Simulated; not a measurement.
# S2F2Tb2, r2SCAN +U: a self-consistent calculation at fixed positions

Program: an electronic-structure code (development build), plane waves with its own PAW datasets. The cell is strained, with displaced atoms. It was generated, and needn't be a real material.

## Input

Lengths are in Å, energies in eV and positions fractional. Keys for the starting density, mixing and convergence are left out.

```yaml
crystal:
  lattice:
    - [3.71455, 0.003035, -0.044348]
    - [0.003035, 3.809164, 0.052582]
    - [-0.079596, 0.094374, 6.890889]
  atoms:
    - { symbol: S, position: [0.162446, 0.233615, 0.619602] }
    - { symbol: S, position: [0.731274, 0.781646, 0.400772] }
    - { symbol: F, position: [0.792997, 0.254738, 0.993554] }
    - { symbol: F, position: [0.276155, 0.767249, 0.004067] }
    - { symbol: Tb, position: [0.286618, 0.219259, 0.226419] }
    - { symbol: Tb, position: [0.693406, 0.757033, 0.757215] }
kpoints:
  mp_grid: { grid: [5, 5, 3], shift: [0.0, 0.5, 0.5] }
magnetization:
  spin_polarized: false
scf:
  occupations: { method: fermi_dirac }
hamiltonian:
  pseudopotentials: { kind: paw }
  xc: r2scan
  hubbard:
    projectors: atomic
    sites: [{ species: Tb, l: f, u: 8.09, j: 0.87 }]
basis:
  ecutwfc: 500
```

## Result

- Free energy: -23347.3971 eV per cell, -3891.2328 eV per atom (its zero depends on the PAW datasets)
- Energy extrapolated to zero smearing: -23347.3970 eV per cell
- Valence electrons: 64
- k-points at the start of the run: 38
- Spin: not polarised

Electrons near each atom are the smooth valence density's integral over a sphere (radii in Å: S 1.32, F 0.96, Tb 1.40). The spheres may overlap, only waves up to 11 Å⁻¹ are summed, and the values aren't ionic charges.

| Atom | Electrons |
|---|---|
| S 1 | 5.53 |
| S 2 | 5.59 |
| F 3 | 6.76 |
| F 4 | 6.77 |
| Tb 5 | 16.63 |
| Tb 6 | 16.74 |

Eigenvalues of the Hubbard occupation matrices (for one spin):

- Tb 5 4f: 0.01 0.01 0.01 1.00 1.00 1.00 1.00
- Tb 6 4f: 0.01 0.01 0.02 1.00 1.00 1.00 1.00

Long-wave Fourier components of the smooth valence density, as its integral over the cell times exp(-iG·r), in electrons:

| h k l | d, Å | Re | Im |
|---|---|---|---|
| 0 0 1 | 6.888 | 8.51 | 0.81 |
| 0 1 0 | 3.808 | 4.79 | 0.17 |
| 1 0 0 | 3.714 | -5.55 | -0.09 |
| 0 0 2 | 3.444 | -11.8 | -2.51 |
| 0 1 1 | 3.372 | -20.0 | -3.48 |
| 1 0 -1 | 3.301 | 19.1 | -1.90 |
| 0 1 -1 | 3.294 | 19.9 | 0.49 |
| 1 0 1 | 3.237 | -20.6 | -1.97 |
| 1 1 0 | 2.662 | -14.3 | -6.86 |
| 1 -1 0 | 2.656 | 12.9 | 2.91 |
| 0 1 2 | 2.590 | -8.78 | -0.49 |
| 1 0 -2 | 2.555 | 13.9 | 1.13 |
| 0 1 -2 | 2.520 | 4.87 | 0.26 |
| 1 -1 -1 | 2.509 | -2.59 | -0.27 |

This state isn't known to be the ground state.
